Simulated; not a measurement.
# MoO3Y, r2SCAN +U with spin-orbit coupling: a self-consistent calculation at fixed positions

Program: an electronic-structure code (development build), plane waves with its own PAW datasets. The cell is a known structure type with other elements put in, at an estimated volume. It was generated, and needn't be a real material.

## Input

Lengths are in Å, energies in eV and positions fractional. Keys for the starting density, mixing and convergence are left out.

```yaml
crystal:
  lattice:
    - [4.12158524, 0.0, 0.0]
    - [0.0, 4.12158524, 0.0]
    - [0.0, 0.0, 4.12158524]
  atoms:
    - { symbol: Mo, position: [0.0, 0.0, 0.0] }
    - { symbol: O, position: [0.5, 0.0, 0.0] }
    - { symbol: O, position: [0.0, 0.5, 0.0] }
    - { symbol: O, position: [0.0, 0.0, 0.5] }
    - { symbol: "Y", position: [0.5, 0.5, 0.5] }
kpoints:
  mp_grid: { grid: [5, 5, 5], shift: [0.0, 0.0, 0.0] }
magnetization:
  noncollinear: true
  spin_orbit: true
scf:
  occupations: { method: fermi_dirac }
hamiltonian:
  pseudopotentials: { kind: paw_fr }
  xc: r2scan
  hubbard:
    projectors: all-electron-ortho-atomic
    sites: [{ species: Mo, l: d, u_eff: 1.97 }]
    double_counting: amf
basis:
  ecutwfc: 500
```

## Result

- Free energy: -10525.7537 eV per cell, -2105.1507 eV per atom (its zero depends on the PAW datasets)
- Energy extrapolated to zero smearing: -10525.6835 eV per cell
- Valence electrons: 43
- k-points at the start of the run: 10
- Spin: spinor wavefunctions, with every site's spin moment under 0.01 μB

Electrons near each atom are the smooth valence density's integral over a sphere (radii in Å: Mo 1.40, O 0.95, Y 1.40). The spheres may overlap, only waves up to 11 Å⁻¹ are summed, and the values aren't ionic charges.

| Atom | Electrons |
|---|---|
| Mo 1 | 13.00 |
| O 2 | 5.70 |
| O 3 | 5.70 |
| O 4 | 5.70 |
| Y 5 | 8.50 |

Eigenvalues of the Hubbard occupation matrices (spin and orbital together):

- Mo 1 4d: 0.29 0.29 0.29 0.29 0.46 0.46 0.63 0.63 0.63 0.63

Long-wave Fourier components of the smooth valence density, as its integral over the cell times exp(-iG·r), in electrons:

| h k l | d, Å | Re | Im |
|---|---|---|---|
| 0 0 1 | 4.122 | 8.23 | 0.00 |
| 0 1 0 | 4.122 | 8.23 | 0.00 |
| 1 0 0 | 4.122 | 8.23 | 0.00 |
| 0 1 1 | 2.914 | 7.96 | 0.00 |
| 0 1 -1 | 2.914 | 7.96 | 0.00 |
| 1 0 1 | 2.914 | 7.96 | 0.00 |
| 1 0 -1 | 2.914 | 7.96 | 0.00 |
| 1 1 0 | 2.914 | 7.96 | 0.00 |
| 1 -1 0 | 2.914 | 7.96 | 0.00 |
| 1 1 1 | 2.380 | -9.22 | 0.00 |
| 1 1 -1 | 2.380 | -9.22 | 0.00 |
| 1 -1 1 | 2.380 | -9.22 | 0.00 |
| 1 -1 -1 | 2.380 | -9.22 | 0.00 |
| 0 0 2 | 2.061 | 17.0 | 0.00 |

A later search on this cell and these settings reached a state 104 meV per atom lower, so the state above isn't the ground state.
